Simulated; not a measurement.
# Y2Fe2O4, PBE: a self-consistent calculation at fixed positions

Program: an electronic-structure code (development build), plane waves with its own PAW datasets. The cell is a known structure type with other elements put in, at an estimated volume. It was generated, and needn't be a real material.

## Input

Lengths are in Å, energies in eV and positions fractional. Keys for the starting density, mixing and convergence are left out.

```yaml
crystal:
  lattice:
    - [0.0, 5.503702, 0.0]
    - [-1.588783, 0.917284, 5.286137]
    - [1.588783, 0.917284, 5.286137]
  atoms:
    - { symbol: "Y", position: [0.25, 0.25, 0.25], spin: 0.0 }
    - { symbol: "Y", position: [0.75, 0.75, 0.75], spin: 0.0 }
    - { symbol: Fe, position: [0.0, 0.0, 0.0], spin: 4.0 }
    - { symbol: Fe, position: [0.5, 0.5, 0.5], spin: 4.0 }
    - { symbol: O, position: [0.3704, 0.8888, 0.8888], spin: 0.0 }
    - { symbol: O, position: [0.8704, 0.3888, 0.3888], spin: 0.0 }
    - { symbol: O, position: [0.1296, 0.6112, 0.6112], spin: 0.0 }
    - { symbol: O, position: [0.6296, 0.1112, 0.1112], spin: 0.0 }
kpoints:
  mp_grid: { grid: [4, 6, 6], shift: [0.0, 0.0, 0.0] }
magnetization:
  spin_polarized: true
scf:
  occupations: { method: fermi_dirac }
hamiltonian:
  pseudopotentials: { kind: paw }
  xc: pbe
basis:
  ecutwfc: 420
```

## Result

- Free energy: -18932.5682 eV per cell, -2366.5710 eV per atom (its zero depends on the PAW datasets)
- Energy extrapolated to zero smearing: -18932.4757 eV per cell
- Valence electrons: 78
- k-points at the start of the run: 47
- Spin: collinear
- Total spin moment of the cell: about 6.6 μB

Electrons near each atom are the smooth valence density's integral over a sphere (radii in Å: Y 1.40, Fe 1.40, O 0.95). The spheres may overlap, only waves up to 11 Å⁻¹ are summed, and the values aren't ionic charges. The spin moments are the program's own, from other spheres that don't overlap.

| Atom | Electrons | Spin moment, μB |
|---|---|---|
| Y 1 | 9.22 | -0.05 |
| Y 2 | 9.22 | -0.05 |
| Fe 3 | 15.51 | 3.08 |
| Fe 4 | 15.51 | 3.08 |
| O 5 | 5.70 | 0.11 |
| O 6 | 5.70 | 0.11 |
| O 7 | 5.70 | 0.11 |
| O 8 | 5.70 | 0.11 |

Long-wave Fourier components of the smooth valence density, as its integral over the cell times exp(-iG·r), in electrons:

| h k l | d, Å | Re | Im |
|---|---|---|---|
| 0 1 1 | 5.286 | 15.3 | 0.00 |
| 1 1 0 | 2.711 | 11.2 | 0.00 |
| 1 0 1 | 2.711 | 11.2 | 0.00 |
| 2 0 0 | 2.711 | 11.2 | 0.00 |
| 0 2 2 | 2.643 | 14.7 | 0.00 |
| 1 0 -1 | 2.600 | 13.7 | 0.00 |
| 1 -1 0 | 2.600 | 13.7 | 0.00 |
| 2 1 1 | 2.600 | 13.7 | 0.00 |
| 1 2 1 | 2.261 | 39.8 | 0.00 |
| 1 1 2 | 2.261 | 39.8 | 0.00 |
| 2 -1 -1 | 2.261 | 39.8 | 0.00 |
| 1 -2 -1 | 2.079 | 7.87 | 0.00 |
| 1 -1 -2 | 2.079 | 7.87 | 0.00 |
| 2 2 2 | 2.079 | 7.87 | 0.00 |

This state isn't known to be the ground state.
